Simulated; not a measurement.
# PbTe, PBE: a self-consistent calculation at fixed positions

Program: an electronic-structure code (development build), plane waves with its own PAW datasets. The cell is a known structure type with other elements put in, at an estimated volume. It was generated, and needn't be a real material.

## Input

Lengths are in Å, energies in eV and positions fractional. Keys for the starting density, mixing and convergence are left out.

```yaml
crystal:
  lattice:
    - [0.0, 4.439436, 0.0]
    - [4.439436, 0.0, 0.0]
    - [2.219718, 2.219718, -3.45502]
  atoms:
    - { symbol: Pb, position: [0.0, 0.0, 0.0] }
    - { symbol: Te, position: [0.428, 0.428, 0.144] }
kpoints:
  mp_grid: { grid: [5, 5, 5], shift: [0.0, 0.0, 0.5] }
magnetization:
  spin_polarized: false
scf:
  occupations: { method: fermi_dirac, width: 0.0201 }
  lower_state_search: "off"
hamiltonian:
  pseudopotentials: { kind: paw }
  xc: pbe
basis:
  ecutwfc: 420
```

## Result

- Free energy: -18887.0340 eV per cell, -9443.5170 eV per atom (its zero depends on the PAW datasets)
- Energy extrapolated to zero smearing: -18887.0340 eV per cell
- Valence electrons: 30
- k-points at the start of the run: 18
- Spin: not polarised

Electrons near each atom are the smooth valence density's integral over a sphere (radii in Å: Pb 1.40, Te 1.40). The spheres may overlap, only waves up to 11 Å⁻¹ are summed, and the values aren't ionic charges.

| Atom | Electrons |
|---|---|
| Pb 1 | 11.93 |
| Te 2 | 14.14 |

Long-wave Fourier components of the smooth valence density, as its integral over the cell times exp(-iG·r), in electrons:

| h k l | d, Å | Re | Im |
|---|---|---|---|
| 0 1 0 | 3.735 | -0.96 | -4.86 |
| 0 1 1 | 3.735 | -0.96 | 4.86 |
| 1 0 0 | 3.735 | -0.96 | -4.86 |
| 1 0 1 | 3.735 | -0.96 | 4.86 |
| 0 0 1 | 3.455 | 15.0 | -8.34 |
| 1 1 1 | 3.139 | 17.6 | 0.00 |
| 1 -1 0 | 3.139 | 17.6 | 0.00 |
| 1 1 0 | 2.323 | 9.89 | 5.67 |
| 1 1 2 | 2.323 | 9.89 | -5.67 |
| 1 -1 1 | 2.323 | 9.89 | -5.67 |
| 1 -1 -1 | 2.323 | 9.89 | 5.67 |
| 0 2 1 | 2.220 | 11.9 | 0.00 |
| 2 0 1 | 2.220 | 11.9 | 0.00 |
| 0 1 2 | 2.045 | 3.13 | 5.95 |

This state isn't known to be the ground state.
